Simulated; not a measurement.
# Cs3Si2Al2, PBE: a self-consistent calculation at fixed positions

Program: an electronic-structure code (development build), plane waves with its own PAW datasets. The cell is a known structure type with other elements put in, at an estimated volume. It was generated, and needn't be a real material.

## Input

Lengths are in Å, energies in eV and positions fractional. Keys for the starting density, mixing and convergence are left out.

```yaml
crystal:
  lattice:
    - [0.0, 0.0, 5.255024]
    - [4.347987, 0.0, 0.0]
    - [2.173993, 10.120135, -2.627512]
  atoms:
    - { symbol: Cs, position: [0.0, 0.5, 0.0] }
    - { symbol: Si, position: [0.3665, 0.6335, 0.733] }
    - { symbol: Si, position: [0.6335, 0.3665, 0.267] }
    - { symbol: Al, position: [0.4357, 0.0643, 0.8714] }
    - { symbol: Al, position: [0.5643, 0.9357, 0.1286] }
    - { symbol: Cs, position: [0.185, 0.815, 0.37] }
    - { symbol: Cs, position: [0.815, 0.185, 0.63] }
kpoints:
  mp_grid: { grid: [4, 4, 2], shift: [0.0, 0.0, 0.0] }
magnetization:
  spin_polarized: false
scf:
  occupations: { method: fermi_dirac, width: 0.0964 }
  lower_state_search: "off"
hamiltonian:
  pseudopotentials: { kind: paw }
  xc: pbe
basis:
  ecutwfc: 420
```

## Result

- Free energy: -19356.9649 eV per cell, -2765.2807 eV per atom (its zero depends on the PAW datasets)
- Energy extrapolated to zero smearing: -19356.8859 eV per cell
- Valence electrons: 41
- k-points at the start of the run: 20
- Spin: not polarised

Electrons near each atom are the smooth valence density's integral over a sphere (radii in Å: Cs 1.40, Si 1.40, Al 1.40). The spheres may overlap, only waves up to 11 Å⁻¹ are summed, and the values aren't ionic charges.

| Atom | Electrons |
|---|---|
| Cs 1 | 6.72 |
| Si 2 | 3.10 |
| Si 3 | 3.10 |
| Al 4 | 2.01 |
| Al 5 | 2.01 |
| Cs 6 | 6.71 |
| Cs 7 | 6.71 |

Long-wave Fourier components of the smooth valence density, as its integral over the cell times exp(-iG·r), in electrons:

| h k l | d, Å | Re | Im |
|---|---|---|---|
| 0 0 1 | 10.120 | -0.08 | 0.00 |
| 1 0 0 | 5.086 | 3.65 | 0.00 |
| 1 0 -1 | 5.086 | 3.65 | 0.00 |
| 0 0 2 | 5.060 | -0.35 | 0.00 |
| 0 1 1 | 4.251 | -1.72 | 0.00 |
| 0 1 0 | 4.251 | -1.71 | 0.00 |
| 1 0 1 | 4.146 | -1.70 | 0.00 |
| 1 0 -2 | 4.146 | -1.70 | 0.00 |
| 0 1 2 | 3.655 | -8.53 | 0.00 |
| 0 1 -1 | 3.655 | -8.54 | 0.00 |
| 0 0 3 | 3.373 | 9.29 | 0.00 |
| 1 1 0 | 3.350 | 5.09 | 0.00 |
| 1 -1 -1 | 3.350 | 5.09 | 0.00 |
| 1 0 2 | 3.207 | 11.2 | 0.00 |

This state isn't known to be the ground state.
